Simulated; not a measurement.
# Bi2Na6, PBE: a self-consistent calculation at fixed positions

Program: an electronic-structure code (development build), plane waves with its own PAW datasets. The cell matches entry 1010291 of the Crystallography Open Database, at 1.034 times its volume per atom.

## Input

Lengths are in Å, energies in eV and positions fractional. Keys for the starting density, mixing and convergence are left out.

```yaml
crystal:
  lattice:
    - [5.508312, 0.0, 0.0]
    - [-2.754156, 4.770341, 0.0]
    - [0.0, 0.0, 9.761885]
  atoms:
    - { symbol: Bi, position: [0.3333, 0.6667, 0.25] }
    - { symbol: Bi, position: [0.6666, 0.3333, 0.75] }
    - { symbol: Na, position: [0.0, 0.0, 0.25] }
    - { symbol: Na, position: [0.0, 0.0, 0.75] }
    - { symbol: Na, position: [0.3333, 0.6667, 0.583] }
    - { symbol: Na, position: [0.6666, 0.3333, 0.083] }
    - { symbol: Na, position: [0.3333, 0.6667, 0.917] }
    - { symbol: Na, position: [0.6667, 0.3334, 0.417] }
kpoints:
  mp_grid: { grid: [4, 4, 2], shift: [0.0, 0.0, 0.0] }
magnetization:
  spin_polarized: false
scf:
  occupations: { method: fermi_dirac, width: 0.0211 }
  lower_state_search: "off"
hamiltonian:
  pseudopotentials: { kind: paw }
  xc: pbe
basis:
  ecutwfc: 420
```

## Result

- Free energy: -33714.6679 eV per cell, -4214.3335 eV per atom (its zero depends on the PAW datasets)
- Energy extrapolated to zero smearing: -33714.6668 eV per cell
- Valence electrons: 84
- k-points at the start of the run: 20
- Spin: not polarised

Electrons near each atom are the smooth valence density's integral over a sphere (radii in Å: Bi 1.40, Na 1.40). The spheres may overlap, only waves up to 11 Å⁻¹ are summed, and the values aren't ionic charges.

| Atom | Electrons |
|---|---|
| Bi 1 | 12.91 |
| Bi 2 | 12.91 |
| Na 3 | 8.27 |
| Na 4 | 8.27 |
| Na 5 | 8.23 |
| Na 6 | 8.23 |
| Na 7 | 8.23 |
| Na 8 | 8.23 |

Long-wave Fourier components of the smooth valence density, as its integral over the cell times exp(-iG·r), in electrons:

| h k l | d, Å | Re | Im |
|---|---|---|---|
| 0 0 2 | 4.881 | -23.3 | 0.00 |
| 0 1 0 | 4.770 | -11.6 | 0.00 |
| 1 0 0 | 4.770 | -11.6 | -0.01 |
| 1 -1 0 | 4.770 | -11.6 | -0.01 |
| 0 1 1 | 4.286 | 5.84 | 0.00 |
| 0 1 -1 | 4.286 | -5.83 | 0.00 |
| 1 0 1 | 4.286 | -5.84 | -0.01 |
| 1 0 -1 | 4.286 | 5.83 | 0.00 |
| 1 -1 1 | 4.286 | 5.84 | 0.00 |
| 1 -1 -1 | 4.286 | -5.84 | 0.00 |
| 0 1 2 | 3.412 | -12.0 | 0.00 |
| 0 1 -2 | 3.412 | -12.0 | 0.00 |
| 1 0 2 | 3.412 | -12.0 | 0.00 |
| 1 0 -2 | 3.412 | -12.0 | 0.00 |

This state isn't known to be the ground state.
